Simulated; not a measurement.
# O4Ga, r2SCAN: a self-consistent calculation at fixed positions

Program: an electronic-structure code (development build), plane waves with its own PAW datasets. The cell is a crystal's, with a point defect. It was generated, and needn't be a real material.

## Input

Lengths are in Å, energies in eV and positions fractional. Keys for the starting density, mixing and convergence are left out.

```yaml
crystal:
  lattice:
    - [-2.351349, 5.175997, -0.012659]
    - [0.093623, 1.760275, 3.727032]
    - [2.422183, 1.758993, 0.059558]
  atoms:
    - { symbol: O, position: [0.435048, 0.179461, 0.480871] }
    - { symbol: O, position: [0.991764, 0.16552, 0.932735] }
    - { symbol: O, position: [0.033267, 0.852002, 0.031543] }
    - { symbol: O, position: [0.541966, 0.814584, 0.525571] }
    - { symbol: Ga, position: [0.589973, 0.387892, 0.84449] }
kpoints:
  mp_grid: { grid: [4, 5, 6], shift: [0.0, 0.0, 0.0] }
magnetization:
  spin_polarized: false
scf:
  occupations: { method: fermi_dirac }
  lower_state_search: "off"
hamiltonian:
  pseudopotentials: { kind: paw }
  xc: r2scan
basis:
  ecutwfc: 500
```

## Result

- Free energy: -6053.9858 eV per cell, -1210.7972 eV per atom (its zero depends on the PAW datasets)
- Energy extrapolated to zero smearing: -6053.9537 eV per cell
- Valence electrons: 37
- k-points at the start of the run: 62
- Spin: not polarised

Electrons near each atom are the smooth valence density's integral over a sphere (radii in Å: O 0.95, Ga 1.40). The spheres may overlap, only waves up to 11 Å⁻¹ are summed, and the values aren't ionic charges.

| Atom | Electrons |
|---|---|
| O 1 | 5.79 |
| O 2 | 6.10 |
| O 3 | 6.12 |
| O 4 | 5.96 |
| Ga 5 | 12.73 |

Long-wave Fourier components of the smooth valence density, as its integral over the cell times exp(-iG·r), in electrons:

| h k l | d, Å | Re | Im |
|---|---|---|---|
| 1 0 0 | 5.237 | -8.85 | 4.32 |
| 0 1 0 | 3.713 | 1.50 | -6.44 |
| 1 1 0 | 3.677 | 9.18 | -0.14 |
| 0 0 1 | 2.853 | 4.40 | 8.25 |
| 1 1 1 | 2.683 | 16.7 | 7.95 |
| 1 -1 0 | 2.635 | 5.25 | -8.08 |
| 1 0 1 | 2.622 | 6.31 | -2.76 |
| 2 0 0 | 2.618 | 16.9 | -7.93 |
| 2 1 0 | 2.597 | 4.81 | 3.43 |
| 0 1 1 | 2.570 | 2.77 | -7.94 |
| 1 0 -1 | 2.403 | 13.8 | 7.24 |
| 2 1 1 | 2.239 | -6.70 | -5.41 |
| 1 -1 -1 | 2.055 | 0.82 | -6.17 |
| 0 1 -1 | 2.043 | -6.96 | 1.61 |

This state isn't known to be the ground state.
